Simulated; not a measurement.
# Fe2O2Cl2, PBE: a self-consistent calculation at fixed positions

Program: an electronic-structure code (development build), plane waves with its own PAW datasets. The cell is a slab in vacuum. It was generated, and needn't be a real material.

## Input

Lengths are in Å, energies in eV and positions fractional. Keys for the starting density, mixing and convergence are left out.

```yaml
crystal:
  lattice:
    - [3.813787, 0.0, 0.0]
    - [0.007307, 8.06154, 0.0]
    - [0.0, 0.0, 18.9075739]
  atoms:
    - { symbol: Fe, position: [0.956905, 0.094564, 0.46124472] }
    - { symbol: Fe, position: [0.423794, 0.883369, 0.54332981] }
    - { symbol: O, position: [0.981425, 0.921596, 0.5504447] }
    - { symbol: O, position: [0.382971, 0.101812, 0.4495553] }
    - { symbol: Cl, position: [0.013421, 0.314646, 0.53773073] }
    - { symbol: Cl, position: [0.462574, 0.72876, 0.45098782] }
kpoints:
  mp_grid: { grid: [5, 3, 1], shift: [0.0, 0.0, 0.0] }
magnetization:
  spin_polarized: false
scf:
  occupations: { method: fermi_dirac }
  lower_state_search: "off"
hamiltonian:
  pseudopotentials: { kind: paw }
  xc: pbe
efield:
  axis: 3
  dipole_correction: true
  amplitude: 0.057
basis:
  ecutwfc: 420
```

## Result

- Free energy: -12250.2256 eV per cell, -2041.7043 eV per atom (its zero depends on the PAW datasets)
- Energy extrapolated to zero smearing: -12249.9967 eV per cell
- Valence electrons: 58
- k-points at the start of the run: 8
- Spin: not polarised

Electrons near each atom are the smooth valence density's integral over a sphere (radii in Å: Fe 1.40, O 0.95, Cl 1.28). The spheres may overlap, only waves up to 11 Å⁻¹ are summed, and the values aren't ionic charges.

| Atom | Electrons |
|---|---|
| Fe 1 | 16.14 |
| Fe 2 | 15.97 |
| O 3 | 5.58 |
| O 4 | 5.60 |
| Cl 5 | 6.10 |
| Cl 6 | 6.17 |

Long-wave Fourier components of the smooth valence density, as the integral over the cell of the density times exp(-iG·r), in electrons:

| h k l | d, Å | Re | Im |
|---|---|---|---|
| 0 0 1 | 18.908 | -55.2 | -0.04 |
| 0 0 2 | 9.454 | 47.2 | 0.03 |
| 0 1 0 | 8.062 | 29.8 | 1.31 |
| 0 1 1 | 7.416 | -31.7 | -1.28 |
| 0 1 -1 | 7.416 | -25.2 | -0.90 |
| 0 0 3 | 6.303 | -35.6 | 0.04 |
| 0 1 2 | 6.134 | 30.7 | 0.87 |
| 0 1 -2 | 6.134 | 18.2 | 0.10 |
| 0 1 3 | 4.965 | -27.5 | -0.27 |
| 0 1 -3 | 4.965 | -9.83 | 0.95 |
| 0 0 4 | 4.727 | 22.2 | -0.14 |
| 0 1 4 | 4.078 | 22.4 | -0.34 |
| 0 1 -4 | 4.078 | 1.02 | -2.04 |
| 0 2 0 | 4.031 | 2.41 | 2.53 |

This state isn't known to be the ground state. Spin polarisation was switched off, and a magnetic state may lie much lower.
